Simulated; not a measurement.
# Te4Sb2Ag2, r2SCAN0: a self-consistent calculation at fixed positions

Program: an electronic-structure code (development build), plane waves with its own PAW datasets. The cell is strained, with displaced atoms. It was generated, and needn't be a real material.

## Input

Lengths are in Å, energies in eV and positions fractional. Keys for the starting density, mixing and convergence are left out.

```yaml
crystal:
  lattice:
    - [8.143969, -0.098089, -0.135301]
    - [-0.049045, 4.210632, 0.018216]
    - [-0.095673, 0.025761, 6.342783]
  atoms:
    - { symbol: Te, position: [0.99643, 0.975897, 2.8e-05] }
    - { symbol: Te, position: [0.495549, 0.982999, 0.986072] }
    - { symbol: Te, position: [0.239743, 0.487357, 0.500001] }
    - { symbol: Te, position: [0.768631, 0.531992, 0.498142] }
    - { symbol: Sb, position: [0.988184, 0.006256, 0.502811] }
    - { symbol: Sb, position: [0.496806, 0.011704, 0.482961] }
    - { symbol: Ag, position: [0.247037, 0.503552, 0.014793] }
    - { symbol: Ag, position: [0.752346, 0.487631, 0.99931] }
kpoints:
  mp_grid: { grid: [1, 3, 2], shift: [0, 0, 0] }
magnetization:
  spin_polarized: false
scf:
  occupations: { method: fermi_dirac }
hamiltonian:
  pseudopotentials: { kind: paw }
  xc: r2scan0
basis:
  ecutwfc: 500
```

## Result

The hybrid ran on the mesh above. Its free energy and density were then corrected to a 3×4×3 mesh, by adding the change that an r2SCAN run showed between the two meshes.

- Free energy: -56183.6407 eV per cell, -7022.9551 eV per atom (its zero depends on the PAW datasets)
- Valence electrons: 132
- k-points at the start of the run: 4
- Spin: not polarised

Electrons near each atom are the smooth valence density's integral over a sphere (radii in Å: Te 1.40, Sb 1.40, Ag 1.40). The spheres may overlap, only waves up to 11 Å⁻¹ are summed, and the values aren't ionic charges.

| Atom | Electrons |
|---|---|
| Te 1 | 14.10 |
| Te 2 | 14.07 |
| Te 3 | 14.11 |
| Te 4 | 14.18 |
| Sb 5 | 13.09 |
| Sb 6 | 12.94 |
| Ag 7 | 17.97 |
| Ag 8 | 17.97 |

Long-wave Fourier components of the smooth valence density, as the integral over the cell of the density times exp(-iG·r), in electrons:

| h k l | d, Å | Re | Im |
|---|---|---|---|
| 1 0 0 | 8.139 | 3.20 | 0.57 |
| 0 0 1 | 6.340 | 8.64 | -1.61 |
| 1 0 -1 | 5.080 | -0.33 | -0.87 |
| 1 0 1 | 4.927 | -3.18 | -0.26 |
| 0 1 0 | 4.210 | -8.24 | 2.42 |
| 2 0 0 | 4.070 | -7.93 | 4.31 |
| 1 -1 0 | 3.776 | -0.90 | -0.27 |
| 1 1 0 | 3.704 | -4.13 | 1.79 |
| 0 1 1 | 3.520 | -5.64 | 3.20 |
| 0 1 -1 | 3.494 | -5.44 | 0.39 |
| 2 0 -1 | 3.475 | -5.54 | -3.36 |
| 2 0 1 | 3.377 | -5.70 | -0.57 |
| 1 -1 -1 | 3.275 | -3.85 | -1.06 |
| 1 -1 1 | 3.213 | -1.81 | -0.39 |

This state isn't known to be the ground state.
